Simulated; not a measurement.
# KOCN, a composed functional: a self-consistent calculation at fixed positions

Program: an electronic-structure code (development build), plane waves with its own PAW datasets. The cell is a known structure type with other elements put in, at an estimated volume. It was generated, and needn't be a real material.

## Input

Lengths are in Å, energies in eV and positions fractional. Keys for the starting density, mixing and convergence are left out.

```yaml
crystal:
  lattice:
    - [1.283036, -3.687482, 0.0]
    - [0.0, 2.066951, -3.312314]
    - [4.657452, 3.687482, 0.0]
  atoms:
    - { symbol: K, position: [0.5, 0.5, 0.5] }
    - { symbol: O, position: [0.92, 0.08, 0.76] }
    - { symbol: C, position: [0.995, 0.005, 0.985] }
    - { symbol: "N", position: [0.075, 0.925, 0.225] }
kpoints:
  mp_grid: { grid: [5, 5, 4], shift: [0.0, 0.0, 0.0] }
magnetization:
  spin_polarized: false
scf:
  occupations: { method: fermi_dirac, width: 0.0332 }
  lower_state_search: "off"
hamiltonian:
  pseudopotentials: { kind: paw }
  xc: { exchange: { b88: 0.38, rpbe: 0.62 }, correlation: lyp }
basis:
  ecutwfc: 420
```

## Result

- Free energy: -2752.2440 eV per cell, -688.0610 eV per atom (its zero depends on the PAW datasets)
- Energy extrapolated to zero smearing: -2752.2440 eV per cell
- Valence electrons: 24
- k-points at the start of the run: 33
- Spin: not polarised

Electrons near each atom are the smooth valence density's integral over a sphere (radii in Å: K 1.40, O 0.95, C 1.06, N 1.02). The spheres may overlap, only waves up to 11 Å⁻¹ are summed, and the values aren't ionic charges.

| Atom | Electrons |
|---|---|
| K 1 | 7.88 |
| O 2 | 5.95 |
| C 3 | 4.99 |
| N 4 | 5.03 |

Long-wave Fourier components of the smooth valence density, as the integral over the cell of the density times exp(-iG·r), in electrons:

| h k l | d, Å | Re | Im |
|---|---|---|---|
| 0 0 1 | 5.496 | -3.02 | 1.21 |
| 0 1 0 | 3.312 | 4.23 | -0.66 |
| 1 0 0 | 3.312 | 4.23 | 0.66 |
| 1 -1 -1 | 3.312 | 4.23 | -0.66 |
| 0 1 1 | 3.128 | 12.0 | 1.10 |
| 1 0 -1 | 3.128 | 12.0 | -1.10 |
| 1 -1 0 | 3.128 | 12.0 | 1.10 |
| 0 0 2 | 2.748 | -0.76 | -0.29 |
| 1 0 1 | 2.614 | 3.49 | 0.98 |
| 1 -1 -2 | 2.614 | 3.49 | -0.98 |
| 0 1 -1 | 2.614 | 3.49 | -0.98 |
| 0 1 2 | 2.361 | -7.27 | 0.52 |
| 1 0 -2 | 2.361 | -7.27 | -0.52 |
| 1 -1 1 | 2.361 | -7.27 | 0.52 |

This state isn't known to be the ground state.
